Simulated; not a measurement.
# Zr2Ru4, PBEsol: a self-consistent calculation at fixed positions

Program: an electronic-structure code (development build), plane waves with its own PAW datasets. The cell is a known structure type with other elements put in, then strained and with its atoms displaced. It was generated, and needn't be a real material.

## Input

Lengths are in Å, energies in eV and positions fractional. Keys for the starting density, mixing and convergence are left out.

```yaml
crystal:
  lattice:
    - [0.132095, 3.70329, 3.688434]
    - [3.647581, 0.126914, 3.693616]
    - [3.733781, 3.794671, 0.040714]
  atoms:
    - { symbol: Zr, position: [0.021429, 0.996394, 0.985464] }
    - { symbol: Zr, position: [0.242373, 0.260445, 0.245795] }
    - { symbol: Ru, position: [0.623341, 0.607305, 0.625374] }
    - { symbol: Ru, position: [0.13331, 0.623998, 0.637092] }
    - { symbol: Ru, position: [0.606687, 0.614486, 0.139242] }
    - { symbol: Ru, position: [0.640321, 0.106372, 0.628374] }
kpoints:
  mp_grid: { grid: [4, 4, 4], shift: [0.0, 0.5, 0.0] }
magnetization:
  spin_polarized: false
scf:
  occupations: { method: fermi_dirac }
  lower_state_search: "off"
hamiltonian:
  pseudopotentials: { kind: paw }
  xc: pbesol
basis:
  ecutwfc: 420
```

## Result

- Free energy: -31525.1200 eV per cell, -5254.1867 eV per atom (its zero depends on the PAW datasets)
- Energy extrapolated to zero smearing: -31525.0165 eV per cell
- Valence electrons: 88
- k-points at the start of the run: 32
- Spin: not polarised

Electrons near each atom are the smooth valence density's integral over a sphere (radii in Å: Zr 1.40, Ru 1.40). The spheres may overlap, only waves up to 11 Å⁻¹ are summed, and the values aren't ionic charges.

| Atom | Electrons |
|---|---|
| Zr 1 | 10.06 |
| Zr 2 | 10.06 |
| Ru 3 | 15.42 |
| Ru 4 | 15.51 |
| Ru 5 | 15.42 |
| Ru 6 | 15.47 |

Long-wave Fourier components of the smooth valence density, as its integral over the cell times exp(-iG·r), in electrons:

| h k l | d, Å | Re | Im |
|---|---|---|---|
| 1 1 1 | 4.341 | -10.6 | -8.08 |
| 0 0 1 | 4.277 | -8.95 | 10.1 |
| 0 1 0 | 4.145 | -10.2 | 8.74 |
| 1 0 0 | 4.136 | -9.44 | 7.28 |
| 1 0 1 | 3.680 | -0.06 | -0.89 |
| 1 1 0 | 3.670 | 3.66 | -0.47 |
| 0 1 1 | 3.620 | -0.41 | 1.14 |
| 1 1 2 | 2.661 | 9.89 | -2.36 |
| 2 1 1 | 2.611 | 9.66 | 0.80 |
| 1 2 1 | 2.593 | 9.76 | -2.82 |
| 0 1 -1 | 2.587 | 9.68 | -1.62 |
| 1 0 -1 | 2.562 | 9.50 | -3.36 |
| 1 -1 0 | 2.507 | 9.22 | 1.57 |
| 2 1 2 | 2.261 | 14.5 | -13.2 |

This state isn't known to be the ground state.
